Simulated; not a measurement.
# OH2, PBE: a self-consistent calculation at fixed positions

Program: an electronic-structure code (development build), plane waves with its own PAW datasets. The system is an isolated atom, molecule or cluster in a periodic box.

## Input

Lengths are in Å, energies in eV and positions fractional. Keys for the starting density, mixing and convergence are left out.

```yaml
crystal:
  lattice:
    - [9.171632, 0.0, 0.0]
    - [0.0, 9.552026, 0.0]
    - [0.0, 0.0, 9.459312]
  atoms:
    - { symbol: O, position: [0.462420503, 0.520885213, 0.490036031] }
    - { symbol: H, position: [0.503554418, 0.444005337, 0.551642799] }
    - { symbol: H, position: [0.537579497, 0.555994663, 0.448357201] }
kpoints:
  mp_grid: { grid: [1, 1, 1], shift: [0.0, 0.0, 0.0] }
magnetization:
  spin_polarized: false
scf:
  occupations: { method: fermi_dirac }
  lower_state_search: "off"
hamiltonian:
  pseudopotentials: { kind: paw }
  xc: pbe
basis:
  ecutwfc: 420
```

## Result

- Free energy: -598.8212 eV per cell, -199.6071 eV per atom (its zero depends on the PAW datasets)
- Energy extrapolated to zero smearing: -598.8212 eV per cell
- Valence electrons: 8
- k-points at the start of the run: 1
- Spin: not polarised

Electrons near each atom are the smooth valence density's integral over a sphere (radii in Å: O 0.95, H 0.66). The spheres may overlap, only waves up to 11 Å⁻¹ are summed, and the values aren't ionic charges.

| Atom | Electrons |
|---|---|
| O 1 | 6.02 |
| H 2 | 0.95 |
| H 3 | 1.38 |

Long-wave Fourier components of the smooth valence density, as its integral over the cell times exp(-iG·r), in electrons:

| h k l | d, Å | Re | Im |
|---|---|---|---|
| 0 1 0 | 9.552 | -7.56 | 0.83 |
| 0 0 1 | 9.459 | -7.60 | -0.39 |
| 1 0 0 | 9.172 | -7.47 | -1.33 |
| 0 1 1 | 6.721 | 7.33 | -0.42 |
| 0 1 -1 | 6.721 | 7.06 | -1.18 |
| 1 1 0 | 6.616 | 7.22 | 0.50 |
| 1 -1 0 | 6.616 | 6.92 | 2.04 |
| 1 0 1 | 6.585 | 7.04 | 1.64 |
| 1 0 -1 | 6.585 | 7.17 | 0.91 |
| 1 1 1 | 5.421 | -6.94 | -0.82 |
| 1 1 -1 | 5.421 | -6.81 | -0.14 |
| 1 -1 1 | 5.421 | -6.40 | -2.32 |
| 1 -1 -1 | 5.421 | -6.78 | -1.60 |
| 0 2 0 | 4.776 | 6.41 | -1.47 |

This state isn't known to be the ground state.
